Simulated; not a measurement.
# Sb2I2Ag2Cl2, r2SCANh: a self-consistent calculation at fixed positions

Program: an electronic-structure code (development build), plane waves with its own PAW datasets. The cell is a known structure type with other elements put in, at an estimated volume. It was generated, and needn't be a real material.

## Input

Lengths are in Å, energies in eV and positions fractional. Keys for the starting density, mixing and convergence are left out.

```yaml
crystal:
  lattice:
    - [4.622137, 0.0, 0.0]
    - [2.311069, -7.491886, 0.0]
    - [0.0, 0.0, -7.307875]
  atoms:
    - { symbol: Sb, position: [0.39647, 0.20706, 0.25] }
    - { symbol: Sb, position: [0.60353, 0.79294, 0.75] }
    - { symbol: I, position: [0.29755, 0.4049, 0.75] }
    - { symbol: I, position: [0.70245, 0.5951, 0.25] }
    - { symbol: Ag, position: [0.88317, 0.23366, 0.75] }
    - { symbol: Ag, position: [0.11683, 0.76634, 0.25] }
    - { symbol: Cl, position: [0.0, 0.0, 0.5] }
    - { symbol: Cl, position: [0.0, 0.0, 0.0] }
kpoints:
  mp_grid: { grid: [3, 1, 2], shift: [0, 0, 0] }
magnetization:
  spin_polarized: false
scf:
  occupations: { method: fermi_dirac }
hamiltonian:
  pseudopotentials: { kind: paw }
  xc: r2scanh
basis:
  ecutwfc: 500
```

## Result

The hybrid ran on the mesh above. Its free energy and density were then corrected to a 4×3×3 mesh, by adding the change that an r2SCAN run showed between the two meshes.

- Free energy: -45426.5938 eV per cell, -5678.3242 eV per atom (its zero depends on the PAW datasets)
- Valence electrons: 116
- k-points at the start of the run: 4
- Spin: not polarised

Electrons near each atom are the smooth valence density's integral over a sphere (radii in Å: Sb 1.40, I 1.40, Ag 1.40, Cl 1.28). The spheres may overlap, only waves up to 11 Å⁻¹ are summed, and the values aren't ionic charges.

| Atom | Electrons |
|---|---|
| Sb 1 | 12.67 |
| Sb 2 | 12.67 |
| I 3 | 15.12 |
| I 4 | 15.12 |
| Ag 5 | 18.11 |
| Ag 6 | 18.11 |
| Cl 7 | 6.18 |
| Cl 8 | 6.18 |

Long-wave Fourier components of the smooth valence density, as its integral over the cell times exp(-iG·r), in electrons:

| h k l | d, Å | Re | Im |
|---|---|---|---|
| 0 1 0 | 7.492 | -2.22 | 0.00 |
| 0 1 1 | 5.231 | 25.1 | 0.00 |
| 0 1 -1 | 5.231 | -25.1 | 0.00 |
| 1 0 0 | 4.417 | 7.58 | 0.00 |
| 1 1 0 | 4.417 | 7.59 | 0.00 |
| 1 0 1 | 3.780 | -9.02 | 0.00 |
| 1 0 -1 | 3.780 | 9.02 | 0.00 |
| 1 1 1 | 3.780 | 9.02 | 0.00 |
| 1 1 -1 | 3.780 | -9.02 | 0.00 |
| 0 2 0 | 3.746 | -28.1 | 0.00 |
| 0 0 2 | 3.654 | -63.1 | 0.00 |
| 1 2 0 | 3.392 | 16.5 | 0.00 |
| 1 -1 0 | 3.392 | 16.5 | 0.00 |
| 0 2 1 | 3.333 | -24.7 | 0.00 |

This state isn't known to be the ground state.
